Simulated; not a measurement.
# Pt2Si, a composed functional: a self-consistent calculation at fixed positions

Program: an electronic-structure code (development build), plane waves with its own PAW datasets. The cell is a known structure type with other elements put in, then strained and with its atoms displaced. It was generated, and needn't be a real material.

## Input

Lengths are in Å, energies in eV and positions fractional. Keys for the starting density, mixing and convergence are left out.

```yaml
crystal:
  lattice:
    - [0.029864, 0.071325, 3.912619]
    - [2.800062, -0.009643, 0.020968]
    - [1.370633, 4.078046, -1.870698]
  atoms:
    - { symbol: Pt, position: [0.394651, 0.586538, 0.733143] }
    - { symbol: Pt, position: [0.649233, 0.25102, 0.289946] }
    - { symbol: Si, position: [0.981543, 0.004512, 0.968056] }
kpoints:
  mp_grid: { grid: [3, 4, 3], shift: [0, 0, 0] }
magnetization:
  spin_polarized: false
scf:
  occupations: { method: fermi_dirac }
hamiltonian:
  pseudopotentials: { kind: paw }
  xc:
    exchange: hjs_pbesol
    correlation: pbesol
    exx: { coeff: 0.315, omega: 0.237 }
basis:
  ecutwfc: 420
```

## Result

The hybrid ran on the mesh above. Its free energy and density were then corrected to a 5×7×5 mesh, by adding the change that a PBEsol run showed between the two meshes.

- Free energy: -25490.5321 eV per cell, -8496.8440 eV per atom (its zero depends on the PAW datasets)
- Valence electrons: 40
- k-points at the start of the run: 19
- Spin: not polarised

Electrons near each atom are the smooth valence density's integral over a sphere (radii in Å: Pt 1.40, Si 1.40). The spheres may overlap, only waves up to 11 Å⁻¹ are summed, and the values aren't ionic charges.

| Atom | Electrons |
|---|---|
| Pt 1 | 17.39 |
| Pt 2 | 17.31 |
| Si 3 | 3.46 |

Long-wave Fourier components of the smooth valence density, as the integral over the cell of the density times exp(-iG·r), in electrons:

| h k l | d, Å | Re | Im |
|---|---|---|---|
| 0 0 1 | 4.116 | -2.92 | 0.73 |
| 1 0 0 | 3.583 | -15.8 | 2.62 |
| 1 0 -1 | 3.483 | -12.9 | 0.81 |
| 0 1 0 | 2.657 | -7.67 | -4.72 |
| 0 1 1 | 2.645 | -12.7 | -6.17 |
| 1 1 0 | 2.293 | 14.6 | 5.60 |
| 1 0 1 | 2.286 | 12.9 | -2.65 |
| 1 -1 -1 | 2.260 | 13.2 | -8.42 |
| 1 0 -2 | 2.209 | 13.6 | 0.03 |
| 0 0 2 | 2.058 | -12.5 | 1.89 |
| 1 1 1 | 2.017 | 1.01 | 0.31 |
| 1 -1 0 | 2.004 | -2.80 | 2.18 |
| 1 1 -1 | 1.990 | -4.74 | -2.30 |
| 0 1 -1 | 1.967 | 9.72 | 6.42 |

This state isn't known to be the ground state.
